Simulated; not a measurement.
# SmO, RPBE +U with spin-orbit coupling: a self-consistent calculation at fixed positions

Program: an electronic-structure code (development build), plane waves with its own PAW datasets. The cell is a known structure type with other elements put in, then strained and with its atoms displaced. It was generated, and needn't be a real material.

## Input

Lengths are in Å, energies in eV and positions fractional. Keys for the starting density, mixing and convergence are left out.

```yaml
crystal:
  lattice:
    - [0.025163, 2.56875, 2.532915]
    - [2.621931, 0.007316, 2.550763]
    - [2.636732, 2.601399, -0.007486]
  atoms:
    - { symbol: Sm, position: [0.916886, 0.008955, 0.019865], spin: 5, spin_axis: [0.71186, 0.70232, -0.00202] }
    - { symbol: O, position: [0.452645, 0.492227, 0.606359] }
kpoints:
  mp_grid: { grid: [6, 6, 6], shift: [0.0, 0.5, 0.5] }
magnetization:
  noncollinear: true
  spin_orbit: true
scf:
  occupations: { method: fermi_dirac }
hamiltonian:
  pseudopotentials: { kind: paw_fr }
  xc: rpbe
  hubbard:
    projectors: all-electron-ortho-atomic
    sites: [{ species: Sm, l: f, u_eff: 5.26 }]
basis:
  ecutwfc: 420
```

## Result

- Free energy: -8835.0341 eV per cell, -4417.5170 eV per atom (its zero depends on the PAW datasets)
- Energy extrapolated to zero smearing: -8835.0327 eV per cell
- Valence electrons: 22
- k-points at the start of the run: 216
- Spin: spinor wavefunctions
- Total spin moment of the cell: about (4.3, 4.1, 0.0) μB

Electrons near each atom are the smooth valence density's integral over a sphere (radii in Å: Sm 1.40, O 0.95). The spheres may overlap, only waves up to 11 Å⁻¹ are summed, and the values aren't ionic charges. The spin moments are the program's own, under a smooth weight round each atom that overlaps its neighbours', so an atom can show some of a neighbour's spin and they needn't add up to the total.

| Atom | Electrons | Spin moment (x, y, z), μB |
|---|---|---|
| Sm 1 | 13.95 | 3.95, 3.81, 0.00 |
| O 2 | 5.65 | 0.04, 0.03, 0.00 |

Eigenvalues of the Hubbard occupation matrices (spin and orbital together):

- Sm 1 4f: 0.00 0.00 0.00 0.00 0.01 0.01 0.01 0.01 0.97 0.98 0.98 0.99 0.99 0.99

Long-wave Fourier components of the smooth valence density, as its integral over the cell times exp(-iG·r), in electrons:

| h k l | d, Å | Re | Im |
|---|---|---|---|
| 0 0 1 | 3.001 | 5.26 | 1.72 |
| 1 1 1 | 2.989 | 4.06 | 4.41 |
| 0 1 0 | 2.979 | 4.28 | -0.71 |
| 1 0 0 | 2.951 | 3.28 | 3.04 |
| 0 1 1 | 2.616 | 11.0 | -3.81 |
| 1 0 1 | 2.581 | 10.8 | 1.44 |
| 1 1 0 | 2.546 | 10.5 | 4.75 |
| 1 1 2 | 1.852 | 5.88 | -1.28 |
| 1 2 1 | 1.828 | 6.76 | 0.54 |
| 1 -1 0 | 1.823 | 6.21 | 3.04 |
| 0 1 -1 | 1.821 | 6.32 | 2.01 |
| 1 0 -1 | 1.821 | 4.95 | 4.76 |
| 2 1 1 | 1.804 | 5.34 | 3.18 |
| 1 2 2 | 1.579 | 1.97 | 2.07 |

This state isn't known to be the ground state. An open f shell has many self-consistent states, and a run often ends in a higher one.
